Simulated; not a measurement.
# Ge4Pb4Al2, PBE: a self-consistent calculation at fixed positions

Program: an electronic-structure code (development build), plane waves with its own PAW datasets. The cell is disordered. It was generated, and needn't be a real material.

## Input

Lengths are in Å, energies in eV and positions fractional. Keys for the starting density, mixing and convergence are left out.

```yaml
crystal:
  lattice:
    - [6.675138, -0.936724, 0.343512]
    - [-1.051035, 5.616387, -0.773198]
    - [0.260738, 0.807065, 6.910684]
  atoms:
    - { symbol: Ge, position: [0.600302, 0.24202, 0.129636] }
    - { symbol: Ge, position: [0.359206, 0.547617, 0.529833] }
    - { symbol: Ge, position: [0.706533, 0.947029, 0.395936] }
    - { symbol: Ge, position: [0.252705, 0.961236, 0.672959] }
    - { symbol: Pb, position: [0.208034, 0.835928, 0.251968] }
    - { symbol: Pb, position: [0.993891, 0.508253, 0.890901] }
    - { symbol: Pb, position: [0.784937, 0.480802, 0.493768] }
    - { symbol: Pb, position: [0.47854, 0.630615, 0.938948] }
    - { symbol: Al, position: [0.087113, 0.290725, 0.249996] }
    - { symbol: Al, position: [0.914157, 0.97979, 0.942369] }
kpoints:
  mp_grid: { grid: [3, 4, 3], shift: [0.0, 0.0, 0.5] }
magnetization:
  spin_polarized: false
scf:
  occupations: { method: fermi_dirac }
  lower_state_search: "off"
hamiltonian:
  pseudopotentials: { kind: paw }
  xc: pbe
basis:
  ecutwfc: 420
```

## Result

- Free energy: -65876.7310 eV per cell, -6587.6731 eV per atom (its zero depends on the PAW datasets)
- Energy extrapolated to zero smearing: -65876.6434 eV per cell
- Valence electrons: 118
- k-points at the start of the run: 19
- Spin: not polarised

Electrons near each atom are the smooth valence density's integral over a sphere (radii in Å: Ge 1.40, Pb 1.40, Al 1.40). The spheres may overlap, only waves up to 11 Å⁻¹ are summed, and the values aren't ionic charges.

| Atom | Electrons |
|---|---|
| Ge 1 | 12.67 |
| Ge 2 | 12.70 |
| Ge 3 | 12.65 |
| Ge 4 | 12.56 |
| Pb 5 | 12.07 |
| Pb 6 | 12.10 |
| Pb 7 | 12.03 |
| Pb 8 | 11.99 |
| Al 9 | 1.90 |
| Al 10 | 1.84 |

Long-wave Fourier components of the smooth valence density, as its integral over the cell times exp(-iG·r), in electrons:

| h k l | d, Å | Re | Im |
|---|---|---|---|
| 0 0 1 | 6.945 | -9.52 | -5.20 |
| 1 0 0 | 6.375 | -12.5 | -3.81 |
| 0 1 0 | 5.458 | -10.6 | 13.9 |
| 1 -1 0 | 5.019 | -19.1 | -5.75 |
| 1 0 1 | 4.860 | 14.3 | 6.10 |
| 1 0 -1 | 4.548 | -12.7 | -6.49 |
| 0 1 -1 | 4.300 | -0.64 | 5.11 |
| 0 1 1 | 4.283 | -10.5 | -18.9 |
| 1 -1 1 | 4.181 | -6.83 | 2.26 |
| 1 -1 -1 | 3.963 | -5.47 | -9.51 |
| 1 1 0 | 3.612 | 16.7 | -3.63 |
| 0 0 2 | 3.472 | 13.5 | 3.02 |
| 1 1 1 | 3.251 | 17.2 | -4.83 |
| 2 -1 0 | 3.244 | -16.0 | -13.2 |

This state isn't known to be the ground state.
